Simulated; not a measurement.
# SiCs2F6, a composed functional: a self-consistent calculation at fixed positions

Program: an electronic-structure code (development build), plane waves with its own PAW datasets. The cell matches entry 1010285 of the Crystallography Open Database, at 1.032 times its volume per atom.

## Input

Lengths are in Å, energies in eV and positions fractional. Keys for the starting density, mixing and convergence are left out.

```yaml
crystal:
  lattice:
    - [0.0, 4.491425, 4.491425]
    - [4.491425, 0.0, 4.491425]
    - [4.491425, 4.491425, 0.0]
  atoms:
    - { symbol: Si, position: [0.0, 0.0, 0.0] }
    - { symbol: Cs, position: [0.25, 0.25, 0.25] }
    - { symbol: Cs, position: [0.75, 0.75, 0.75] }
    - { symbol: F, position: [0.79, 0.21, 0.21] }
    - { symbol: F, position: [0.21, 0.79, 0.21] }
    - { symbol: F, position: [0.21, 0.79, 0.79] }
    - { symbol: F, position: [0.79, 0.21, 0.79] }
    - { symbol: F, position: [0.21, 0.21, 0.79] }
    - { symbol: F, position: [0.79, 0.79, 0.21] }
kpoints:
  mp_grid: { grid: [2, 2, 2], shift: [0, 0, 0] }
magnetization:
  spin_polarized: false
scf:
  occupations: { method: fermi_dirac }
hamiltonian:
  pseudopotentials: { kind: paw }
  xc:
    exchange: hjs_pbesol
    correlation: pbesol
    exx: { coeff: 0.304, omega: 0.179 }
basis:
  ecutwfc: 420
```

## Result

The hybrid ran on the mesh above. Its free energy and density were then corrected to a 4×4×4 mesh, by adding the change that a PBEsol run showed between the two meshes.

- Free energy: -16695.4803 eV per cell, -1855.0534 eV per atom (its zero depends on the PAW datasets)
- Valence electrons: 64
- k-points at the start of the run: 3
- Spin: not polarised

Electrons near each atom are the smooth valence density's integral over a sphere (radii in Å: Si 1.40, Cs 1.40, F 0.96). The spheres may overlap, only waves up to 11 Å⁻¹ are summed, and the values aren't ionic charges.

| Atom | Electrons |
|---|---|
| Si 1 | 4.42 |
| Cs 2 | 6.69 |
| Cs 3 | 6.69 |
| F 4 | 6.72 |
| F 5 | 6.72 |
| F 6 | 6.72 |
| F 7 | 6.72 |
| F 8 | 6.72 |
| F 9 | 6.72 |

Long-wave Fourier components of the smooth valence density, as its integral over the cell times exp(-iG·r), in electrons:

| h k l | d, Å | Re | Im |
|---|---|---|---|
| 0 0 1 | 5.186 | 11.9 | 0.00 |
| 0 1 0 | 5.186 | 11.9 | 0.00 |
| 1 0 0 | 5.186 | 11.9 | 0.00 |
| 1 1 1 | 5.186 | 11.9 | 0.00 |
| 0 1 1 | 4.491 | 5.55 | 0.00 |
| 1 0 1 | 4.491 | 5.55 | 0.00 |
| 1 1 0 | 4.491 | 5.55 | 0.00 |
| 0 1 -1 | 3.176 | -0.95 | 0.00 |
| 1 0 -1 | 3.176 | -0.95 | 0.00 |
| 1 1 2 | 3.176 | -0.95 | 0.00 |
| 1 2 1 | 3.176 | -0.95 | 0.00 |
| 1 -1 0 | 3.176 | -0.95 | 0.00 |
| 2 1 1 | 3.176 | -0.95 | 0.00 |
| 0 1 2 | 2.708 | -1.46 | 0.00 |

This state isn't known to be the ground state.
